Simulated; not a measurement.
# P2Cr2V8, revPBE: a self-consistent calculation at fixed positions

Program: an electronic-structure code (development build), plane waves with its own PAW datasets. The cell is a known structure type with other elements put in, at an estimated volume. It was generated, and needn't be a real material.

## Input

Lengths are in Å, energies in eV and positions fractional. Keys for the starting density, mixing and convergence are left out.

```yaml
crystal:
  lattice:
    - [5.85249843, 0.0, 0.0]
    - [0.0, 5.85249843, 0.0]
    - [0.0, 0.0, 4.77919026]
  atoms:
    - { symbol: P, position: [0.5, 0.5, 0.25] }
    - { symbol: P, position: [0.5, 0.5, 0.75] }
    - { symbol: Cr, position: [0.0, 0.0, 0.25] }
    - { symbol: Cr, position: [0.0, 0.0, 0.75] }
    - { symbol: V, position: [0.162, 0.662, 0.0] }
    - { symbol: V, position: [0.338, 0.162, 0.0] }
    - { symbol: V, position: [0.838, 0.338, 0.0] }
    - { symbol: V, position: [0.662, 0.838, 0.0] }
    - { symbol: V, position: [0.162, 0.338, 0.5] }
    - { symbol: V, position: [0.338, 0.838, 0.5] }
    - { symbol: V, position: [0.838, 0.662, 0.5] }
    - { symbol: V, position: [0.662, 0.162, 0.5] }
kpoints:
  mp_grid: { grid: [3, 3, 4], shift: [0.0, 0.0, 0.5] }
magnetization:
  spin_polarized: false
scf:
  occupations: { method: methfessel_paxton, width: 0.0204 }
  lower_state_search: "off"
hamiltonian:
  pseudopotentials: { kind: paw }
  xc: revpbe
basis:
  ecutwfc: 420
```

## Result

- Free energy: -31604.4528 eV per cell, -2633.7044 eV per atom (its zero depends on the PAW datasets)
- Energy extrapolated to zero smearing: -31604.4524 eV per cell
- Valence electrons: 142
- k-points at the start of the run: 6
- Spin: not polarised

Electrons near each atom are the smooth valence density's integral over a sphere (radii in Å: P 1.39, Cr 1.40, V 1.40). The spheres may overlap, only waves up to 11 Å⁻¹ are summed, and the values aren't ionic charges.

| Atom | Electrons |
|---|---|
| P 1 | 5.25 |
| P 2 | 5.25 |
| Cr 3 | 14.16 |
| Cr 4 | 14.16 |
| V 5 | 12.33 |
| V 6 | 12.33 |
| V 7 | 12.33 |
| V 8 | 12.33 |
| V 9 | 12.33 |
| V 10 | 12.33 |
| V 11 | 12.33 |
| V 12 | 12.33 |

Long-wave Fourier components of the smooth valence density, as its integral over the cell times exp(-iG·r), in electrons:

| h k l | d, Å | Re | Im |
|---|---|---|---|
| 0 1 0 | 5.853 | 17.4 | 0.00 |
| 1 0 0 | 5.853 | 17.4 | 0.00 |
| 1 1 0 | 4.138 | 5.88 | 0.00 |
| 1 -1 0 | 4.138 | 5.88 | 0.00 |
| 0 2 0 | 2.926 | -7.58 | 0.00 |
| 2 0 0 | 2.926 | -7.58 | 0.00 |
| 1 2 0 | 2.617 | 14.5 | 0.00 |
| 1 -2 0 | 2.617 | 14.5 | 0.00 |
| 2 1 0 | 2.617 | 14.5 | 0.00 |
| 2 -1 0 | 2.617 | 14.5 | 0.00 |
| 0 0 2 | 2.390 | 37.3 | 0.00 |
| 1 2 1 | 2.296 | -39.9 | 0.00 |
| 1 2 -1 | 2.296 | -39.9 | 0.00 |
| 1 -2 1 | 2.296 | 39.9 | 0.00 |

This state isn't known to be the ground state.
